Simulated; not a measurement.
# Mn2Se4Cs4, a composed functional: a self-consistent calculation at fixed positions

Program: an electronic-structure code (development build), plane waves with its own PAW datasets. The cell is strained, with displaced atoms. It was generated, and needn't be a real material.

## Input

Lengths are in Å, energies in eV and positions fractional. Keys for the starting density, mixing and convergence are left out.

```yaml
crystal:
  lattice:
    - [-0.081526, 0.007795, 6.741569]
    - [7.284277, 0.101658, -0.092565]
    - [3.778833, 7.27285, -3.408714]
  atoms:
    - { symbol: Mn, position: [0.265372, 0.034646, 0.971882] }
    - { symbol: Mn, position: [0.767015, 0.990117, 0.998319] }
    - { symbol: Se, position: [0.888388, 0.283173, 0.792151] }
    - { symbol: Se, position: [0.117595, 0.716169, 0.208956] }
    - { symbol: Se, position: [0.56936, 0.064907, 0.201095] }
    - { symbol: Se, position: [0.403446, 0.926032, 0.822723] }
    - { symbol: Cs, position: [0.173583, 0.179802, 0.310929] }
    - { symbol: Cs, position: [0.833606, 0.837079, 0.707014] }
    - { symbol: Cs, position: [0.345894, 0.48241, 0.716456] }
    - { symbol: Cs, position: [0.639802, 0.536324, 0.274755] }
kpoints:
  mp_grid: { grid: [3, 3, 3], shift: [0.5, 0.0, 0.5] }
magnetization:
  spin_polarized: false
scf:
  occupations: { method: gaussian, width: 0.0168 }
  lower_state_search: "off"
hamiltonian:
  pseudopotentials: { kind: paw }
  xc: { exchange: r2scan, correlation: pbesol }
basis:
  ecutwfc: 500
```

## Result

- Free energy: -52541.6502 eV per cell, -5254.1650 eV per atom (its zero depends on the PAW datasets)
- Energy extrapolated to zero smearing: -52541.6502 eV per cell
- Valence electrons: 130
- k-points at the start of the run: 14
- Spin: not polarised

Electrons near each atom are the smooth valence density's integral over a sphere (radii in Å: Mn 1.40, Se 1.40, Cs 1.40). The spheres may overlap, only waves up to 11 Å⁻¹ are summed, and the values aren't ionic charges.

| Atom | Electrons |
|---|---|
| Mn 1 | 14.41 |
| Mn 2 | 14.17 |
| Se 3 | 15.08 |
| Se 4 | 15.06 |
| Se 5 | 15.12 |
| Se 6 | 15.24 |
| Cs 7 | 6.70 |
| Cs 8 | 6.71 |
| Cs 9 | 6.72 |
| Cs 10 | 6.71 |

Long-wave Fourier components of the smooth valence density, as its integral over the cell times exp(-iG·r), in electrons:

| h k l | d, Å | Re | Im |
|---|---|---|---|
| 0 0 1 | 7.224 | 39.4 | 1.82 |
| 0 1 1 | 6.574 | 43.5 | 1.77 |
| 0 1 0 | 6.432 | 40.5 | -0.90 |
| 1 0 0 | 6.115 | -4.73 | -3.06 |
| 1 0 -1 | 6.101 | -0.38 | -3.49 |
| 1 -1 -1 | 5.008 | 1.87 | -1.89 |
| 1 1 0 | 4.886 | -6.59 | -0.97 |
| 1 -1 -2 | 4.148 | 25.7 | 1.74 |
| 1 1 1 | 4.086 | 23.0 | 0.84 |
| 1 -1 0 | 4.084 | -26.7 | -0.12 |
| 0 1 2 | 4.068 | 26.4 | 5.28 |
| 1 1 -1 | 4.009 | -31.5 | -3.45 |
| 0 1 -1 | 3.967 | 22.2 | -2.26 |
| 1 0 1 | 3.924 | -6.50 | 1.58 |

This state isn't known to be the ground state.
